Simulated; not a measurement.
# Ir3Hf, a composed functional: a self-consistent calculation at fixed positions

Program: an electronic-structure code (development build), plane waves with its own PAW datasets. The cell matches entry 1522740 of the Crystallography Open Database, at 0.974 times its volume per atom.

## Input

Lengths are in Å, energies in eV and positions fractional. Keys for the starting density, mixing and convergence are left out.

```yaml
crystal:
  lattice:
    - [3.891736, 0.0, 0.0]
    - [0.0, 3.891736, 0.0]
    - [0.0, 0.0, 3.891736]
  atoms:
    - { symbol: Ir, position: [0.0, 0.5, 0.5] }
    - { symbol: Ir, position: [0.5, 0.0, 0.5] }
    - { symbol: Ir, position: [0.5, 0.5, 0.0] }
    - { symbol: Hf, position: [0.0, 0.0, 0.0] }
kpoints:
  mp_grid: { grid: [5, 5, 5], shift: [0.0, 0.0, 0.0] }
magnetization:
  spin_polarized: false
scf:
  occupations: { method: methfessel_paxton, width: 0.1667 }
  lower_state_search: "off"
hamiltonian:
  pseudopotentials: { kind: paw }
  xc:
    exchange: { pbe: { weight: 1.0, kappa: 1.264, mu: 0.174 } }
    correlation: pbe
basis:
  ecutwfc: 420
```

## Result

- Free energy: -51279.5277 eV per cell, -12819.8819 eV per atom (its zero depends on the PAW datasets)
- Energy extrapolated to zero smearing: -51279.5275 eV per cell
- Valence electrons: 77
- k-points at the start of the run: 10
- Spin: not polarised

Electrons near each atom are the smooth valence density's integral over a sphere (radii in Å: Ir 1.40, Hf 1.40). The spheres may overlap, only waves up to 11 Å⁻¹ are summed, and the values aren't ionic charges.

| Atom | Electrons |
|---|---|
| Ir 1 | 16.26 |
| Ir 2 | 16.26 |
| Ir 3 | 16.26 |
| Hf 4 | 24.47 |

Long-wave Fourier components of the smooth valence density, as its integral over the cell times exp(-iG·r), in electrons:

| h k l | d, Å | Re | Im |
|---|---|---|---|
| 0 0 1 | 3.892 | 7.92 | 0.00 |
| 0 1 0 | 3.892 | 7.92 | 0.00 |
| 1 0 0 | 3.892 | 7.92 | 0.00 |
| 0 1 1 | 2.752 | 7.31 | 0.00 |
| 0 1 -1 | 2.752 | 7.31 | 0.00 |
| 1 0 1 | 2.752 | 7.31 | 0.00 |
| 1 0 -1 | 2.752 | 7.31 | 0.00 |
| 1 1 0 | 2.752 | 7.31 | 0.00 |
| 1 -1 0 | 2.752 | 7.31 | 0.00 |
| 1 1 1 | 2.247 | 34.4 | 0.00 |
| 1 1 -1 | 2.247 | 34.4 | 0.00 |
| 1 -1 1 | 2.247 | 34.4 | 0.00 |
| 1 -1 -1 | 2.247 | 34.4 | 0.00 |
| 0 0 2 | 1.946 | 27.8 | 0.00 |

This state isn't known to be the ground state.
